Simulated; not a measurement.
# Ni2O6Mn2, r2SCAN: a self-consistent calculation at fixed positions

Program: an electronic-structure code (development build), plane waves with its own PAW datasets. The cell is a known structure type with other elements put in, at an estimated volume. It was generated, and needn't be a real material.

## Input

Lengths are in Å, energies in eV and positions fractional. Keys for the starting density, mixing and convergence are left out.

```yaml
crystal:
  lattice:
    - [0.0, 3.40926122, 3.40926122]
    - [3.40926122, 0.0, 3.40926122]
    - [3.40926122, 3.40926122, 0.0]
  atoms:
    - { symbol: Ni, position: [0.0, 0.0, 0.0] }
    - { symbol: O, position: [0.0, 0.0, 0.5] }
    - { symbol: O, position: [0.5, 0.5, 0.0] }
    - { symbol: O, position: [0.5, 0.0, 0.0] }
    - { symbol: O, position: [0.0, 0.5, 0.5] }
    - { symbol: O, position: [0.5, 0.0, 0.5] }
    - { symbol: O, position: [0.0, 0.5, 0.0] }
    - { symbol: Ni, position: [0.5, 0.5, 0.5] }
    - { symbol: Mn, position: [0.25, 0.25, 0.25] }
    - { symbol: Mn, position: [0.75, 0.75, 0.75] }
kpoints:
  mp_grid: { grid: [5, 5, 5], shift: [0.0, 0.0, 0.0] }
magnetization:
  spin_polarized: false
scf:
  occupations: { method: fermi_dirac, width: 0.0291 }
  lower_state_search: "off"
hamiltonian:
  pseudopotentials: { kind: paw }
  xc: r2scan
basis:
  ecutwfc: 500
```

## Result

- Free energy: -22898.1778 eV per cell, -2289.8178 eV per atom (its zero depends on the PAW datasets)
- Energy extrapolated to zero smearing: -22898.1635 eV per cell
- Valence electrons: 102
- k-points at the start of the run: 10
- Spin: not polarised

Electrons near each atom are the smooth valence density's integral over a sphere (radii in Å: Ni 1.38, O 0.95, Mn 1.40). The spheres may overlap, only waves up to 11 Å⁻¹ are summed, and the values aren't ionic charges.

| Atom | Electrons |
|---|---|
| Ni 1 | 17.13 |
| O 2 | 5.92 |
| O 3 | 5.92 |
| O 4 | 5.92 |
| O 5 | 5.92 |
| O 6 | 5.92 |
| O 7 | 5.92 |
| Ni 8 | 17.13 |
| Mn 9 | 18.94 |
| Mn 10 | 18.94 |

Long-wave Fourier components of the smooth valence density, as the integral over the cell of the density times exp(-iG·r), in electrons:

| h k l | d, Å | Re | Im |
|---|---|---|---|
| 0 1 1 | 3.409 | -2.88 | 0.00 |
| 1 0 1 | 3.409 | -2.88 | 0.00 |
| 1 1 0 | 3.409 | -2.88 | 0.00 |
| 0 1 -1 | 2.411 | 34.2 | 0.00 |
| 1 0 -1 | 2.411 | 34.2 | 0.00 |
| 1 1 2 | 2.411 | 34.2 | 0.00 |
| 1 2 1 | 2.411 | 34.2 | 0.00 |
| 1 -1 0 | 2.411 | 34.2 | 0.00 |
| 2 1 1 | 2.411 | 34.2 | 0.00 |
| 0 0 2 | 1.968 | 24.3 | 0.00 |
| 0 2 0 | 1.968 | 24.3 | 0.00 |
| 2 0 0 | 1.968 | 24.3 | 0.00 |
| 2 2 2 | 1.968 | 24.3 | 0.00 |
| 0 2 2 | 1.705 | 45.0 | 0.00 |

This state isn't known to be the ground state. Spin polarisation was switched off, and a magnetic state may lie much lower.
